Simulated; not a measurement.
# Pr2Co2AlC, r2SCAN: a self-consistent calculation at fixed positions

Program: an electronic-structure code (development build), plane waves with its own PAW datasets. The cell is a slab in vacuum. It was generated, and needn't be a real material.

## Input

Lengths are in Å, energies in eV and positions fractional. Keys for the starting density, mixing and convergence are left out.

```yaml
crystal:
  lattice:
    - [5.972162, 0.0, 0.0]
    - [-2.61152, 5.30886, 0.0]
    - [0.0, 0.0, 19.54893168]
  atoms:
    - { symbol: Pr, position: [0.903544, 0.09941, 0.50763535], spin: 2.0 }
    - { symbol: Pr, position: [0.217537, 0.785984, 0.43480637], spin: -2.0 }
    - { symbol: Co, position: [0.449896, 0.168139, 0.56383972], spin: 3.0 }
    - { symbol: Co, position: [0.867272, 0.580667, 0.56519363], spin: -3.0 }
    - { symbol: Al, position: [0.56802, 0.449642, 0.46903946], spin: 0.0 }
    - { symbol: C, position: [0.159031, 0.870425, 0.56470959], spin: 0.0 }
kpoints:
  mp_grid: { grid: [4, 4, 1], shift: [0.0, 0.5, 0.0] }
magnetization:
  spin_polarized: true
scf:
  occupations: { method: fermi_dirac }
hamiltonian:
  pseudopotentials: { kind: paw }
  xc: r2scan
efield:
  axis: 3
  dipole_correction: true
basis:
  ecutwfc: 500
```

## Result

- Free energy: -24947.8613 eV per cell, -4157.9769 eV per atom (its zero depends on the PAW datasets)
- Energy extrapolated to zero smearing: -24947.7025 eV per cell
- Valence electrons: 67
- k-points at the start of the run: 8
- Spin: collinear
- Total spin moment of the cell: about -0.5 μB

Electrons near each atom are the smooth valence density's integral over a sphere (radii in Å: Pr 1.40, Co 1.39, Al 1.40, C 1.06). The spheres may overlap, only waves up to 11 Å⁻¹ are summed, and the values aren't ionic charges. The spin moments are the program's own, from other spheres that don't overlap.

| Atom | Electrons | Spin moment, μB |
|---|---|---|
| Pr 1 | 10.41 | 2.28 |
| Pr 2 | 10.44 | -2.42 |
| Co 3 | 16.66 | 1.55 |
| Co 4 | 16.67 | -1.61 |
| Al 5 | 2.00 | 0.00 |
| C 6 | 3.76 | -0.01 |

Long-wave Fourier components of the smooth valence density, as its integral over the cell times exp(-iG·r), in electrons:

| h k l | d, Å | Re | Im |
|---|---|---|---|
| 0 0 1 | 19.549 | -61.8 | 9.94 |
| 0 0 2 | 9.774 | 47.6 | -18.2 |
| 0 0 3 | 6.516 | -28.2 | 23.4 |
| 1 0 0 | 5.359 | 5.60 | 0.54 |
| 0 1 0 | 5.309 | 4.52 | -0.24 |
| 1 0 1 | 5.168 | -10.6 | -1.81 |
| 1 0 -1 | 5.168 | -0.45 | -0.11 |
| 0 1 1 | 5.123 | 0.22 | -0.75 |
| 0 1 -1 | 5.123 | -9.41 | 2.24 |
| 1 -1 0 | 5.046 | -11.2 | -29.2 |
| 0 0 4 | 4.887 | 8.07 | -24.7 |
| 1 -1 1 | 4.886 | 20.5 | 26.3 |
| 1 -1 -1 | 4.886 | -0.79 | 25.8 |
| 1 0 2 | 4.699 | 14.3 | 3.60 |

A later search on this cell and these settings reached a state 11 meV per atom lower, so the state above isn't the ground state. An open f shell has many self-consistent states, and a run often ends in a higher one.
